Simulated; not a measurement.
# O8Li2Fe2P2, r2SCAN: a self-consistent calculation at fixed positions

Program: an electronic-structure code (development build), plane waves with its own PAW datasets. The cell is strained, with displaced atoms. It was generated, and needn't be a real material.

## Input

Lengths are in Å, energies in eV and positions fractional. Keys for the starting density, mixing and convergence are left out.

```yaml
crystal:
  lattice:
    - [2.753758, 4.243671, 0.021876]
    - [2.791891, -4.269179, 0.021885]
    - [-0.048795, 6.0e-06, -6.144047]
  atoms:
    - { symbol: O, position: [0.692154, 0.762026, 0.746695] }
    - { symbol: O, position: [0.307678, 0.241585, 0.249965] }
    - { symbol: O, position: [0.763068, 0.698378, 0.255895] }
    - { symbol: O, position: [0.239153, 0.30153, 0.752769] }
    - { symbol: Li, position: [0.673813, 0.317743, 0.748703] }
    - { symbol: Li, position: [0.324367, 0.672373, 0.254576] }
    - { symbol: Fe, position: [0.004527, 0.999667, 0.002174] }
    - { symbol: Fe, position: [0.995137, 0.002118, 0.500334] }
    - { symbol: P, position: [0.351852, 0.642453, 0.750662] }
    - { symbol: P, position: [0.637519, 0.342606, 0.252446] }
    - { symbol: O, position: [0.249133, 0.746504, 0.956362] }
    - { symbol: O, position: [0.759162, 0.242488, 0.453095] }
    - { symbol: O, position: [0.758465, 0.247851, 0.038138] }
    - { symbol: O, position: [0.248524, 0.754188, 0.549253] }
kpoints:
  mp_grid: { grid: [4, 4, 3], shift: [0.0, 0.0, 0.0] }
magnetization:
  spin_polarized: true
scf:
  occupations: { method: gaussian, width: 0.0157 }
hamiltonian:
  pseudopotentials: { kind: paw }
  xc: r2scan
basis:
  ecutwfc: 500
```

## Result

- Free energy: -15458.6073 eV per cell, -1104.1862 eV per atom (its zero depends on the PAW datasets)
- Energy extrapolated to zero smearing: -15458.6073 eV per cell
- Valence electrons: 96
- k-points at the start of the run: 26
- Spin: collinear
- Total spin moment of the cell: about 8.0 μB

Electrons near each atom are the smooth valence density's integral over a sphere (radii in Å: O 0.95, Li 1.40, Fe 1.40, P 1.39). The spheres may overlap, only waves up to 11 Å⁻¹ are summed, and the values aren't ionic charges. The spin moments are the program's own, from other spheres that don't overlap.

| Atom | Electrons | Spin moment, μB |
|---|---|---|
| O 1 | 5.91 | 0.06 |
| O 2 | 5.95 | 0.05 |
| O 3 | 5.84 | 0.07 |
| O 4 | 5.89 | 0.06 |
| Li 5 | 3.33 | 0.00 |
| Li 6 | 3.30 | 0.00 |
| Fe 7 | 15.18 | 3.50 |
| Fe 8 | 15.29 | 3.41 |
| P 9 | 9.28 | 0.01 |
| P 10 | 8.81 | 0.01 |
| O 11 | 5.94 | 0.04 |
| O 12 | 5.93 | 0.03 |
| O 13 | 5.87 | 0.04 |
| O 14 | 5.94 | 0.03 |

Long-wave Fourier components of the smooth valence density, as its integral over the cell times exp(-iG·r), in electrons:

| h k l | d, Å | Re | Im |
|---|---|---|---|
| 0 0 1 | 6.144 | -0.23 | 0.13 |
| 0 1 0 | 4.666 | 19.1 | -0.31 |
| 1 0 0 | 4.627 | 18.9 | -0.10 |
| 1 -1 0 | 4.256 | 20.3 | 1.13 |
| 0 1 -1 | 3.740 | 5.63 | -0.07 |
| 1 0 -1 | 3.720 | -5.99 | -0.80 |
| 0 1 1 | 3.692 | -6.30 | -0.36 |
| 1 0 1 | 3.673 | 5.92 | -1.34 |
| 1 -1 -1 | 3.499 | 7.94 | -0.33 |
| 1 -1 1 | 3.498 | -8.41 | -1.20 |
| 0 0 2 | 3.072 | 13.4 | 0.25 |
| 1 1 0 | 2.772 | 28.3 | 0.21 |
| 0 1 -2 | 2.581 | 25.1 | 0.39 |
| 1 0 -2 | 2.575 | 26.6 | 0.55 |

This state isn't known to be the ground state.
